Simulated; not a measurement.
# MnCs2Cl6, PBE +U: a self-consistent calculation at fixed positions

Program: an electronic-structure code (development build), plane waves with its own PAW datasets. The cell is a known structure type with other elements put in, at an estimated volume. It was generated, and needn't be a real material.

## Input

Lengths are in Å, energies in eV and positions fractional. Keys for the starting density, mixing and convergence are left out.

```yaml
crystal:
  lattice:
    - [0.0, 5.28938936, 5.28938936]
    - [5.28938936, 0.0, 5.28938936]
    - [5.28938936, 5.28938936, 0.0]
  atoms:
    - { symbol: Mn, position: [0.0, 0.0, 0.0], spin: 3.0 }
    - { symbol: Cs, position: [0.25, 0.25, 0.25] }
    - { symbol: Cs, position: [0.75, 0.75, 0.75] }
    - { symbol: Cl, position: [0.786952844, 0.213047156, 0.213047156] }
    - { symbol: Cl, position: [0.213047156, 0.786952844, 0.786952844] }
    - { symbol: Cl, position: [0.213047156, 0.786952844, 0.213047156] }
    - { symbol: Cl, position: [0.786952844, 0.213047156, 0.786952844] }
    - { symbol: Cl, position: [0.213047156, 0.213047156, 0.786952844] }
    - { symbol: Cl, position: [0.786952844, 0.786952844, 0.213047156] }
kpoints:
  mp_grid: { grid: [3, 3, 3], shift: [0.0, 0.0, 0.0] }
magnetization:
  spin_polarized: true
scf:
  occupations: { method: fermi_dirac, width: 0.0101 }
hamiltonian:
  pseudopotentials: { kind: paw }
  xc: pbe
  hubbard:
    projectors: all-electron-ortho-atomic
    sites: [{ species: Mn, l: d, u_eff: 5.63 }]
basis:
  ecutwfc: 420
```

## Result

- Free energy: -21727.2064 eV per cell, -2414.1340 eV per atom (its zero depends on the PAW datasets)
- Energy extrapolated to zero smearing: -21727.2064 eV per cell
- Valence electrons: 75
- k-points at the start of the run: 4
- Spin: collinear
- Total spin moment of the cell: about 3.0 μB

Electrons near each atom are the smooth valence density's integral over a sphere (radii in Å: Mn 1.40, Cs 1.40, Cl 1.28). The spheres may overlap, only waves up to 11 Å⁻¹ are summed, and the values aren't ionic charges. The spin moments are the program's own, from other spheres that don't overlap.

| Atom | Electrons | Spin moment, μB |
|---|---|---|
| Mn 1 | 14.79 | 3.38 |
| Cs 2 | 6.67 | 0.00 |
| Cs 3 | 6.67 | 0.00 |
| Cl 4 | 6.23 | -0.09 |
| Cl 5 | 6.23 | -0.09 |
| Cl 6 | 6.23 | -0.09 |
| Cl 7 | 6.23 | -0.09 |
| Cl 8 | 6.23 | -0.09 |
| Cl 9 | 6.23 | -0.09 |

Eigenvalues of the Hubbard occupation matrices (spin up; spin down):

- Mn 1 3d: 0.72 0.72 1.00 1.00 1.00; 0.07 0.07 0.07 0.28 0.28

Long-wave Fourier components of the smooth valence density, as its integral over the cell times exp(-iG·r), in electrons:

| h k l | d, Å | Re | Im |
|---|---|---|---|
| 0 0 1 | 6.108 | 21.6 | 0.00 |
| 0 1 0 | 6.108 | 21.6 | 0.00 |
| 1 0 0 | 6.108 | 21.6 | 0.00 |
| 1 1 1 | 6.108 | 21.6 | 0.00 |
| 0 1 1 | 5.289 | 13.3 | 0.00 |
| 1 0 1 | 5.289 | 13.3 | 0.00 |
| 1 1 0 | 5.289 | 13.3 | 0.00 |
| 0 1 -1 | 3.740 | 12.8 | 0.00 |
| 1 0 -1 | 3.740 | 12.8 | 0.00 |
| 1 1 2 | 3.740 | 12.8 | 0.00 |
| 1 2 1 | 3.740 | 12.8 | 0.00 |
| 1 -1 0 | 3.740 | 12.8 | 0.00 |
| 2 1 1 | 3.740 | 12.8 | 0.00 |
| 0 1 2 | 3.190 | 9.08 | 0.00 |

This state isn't known to be the ground state.
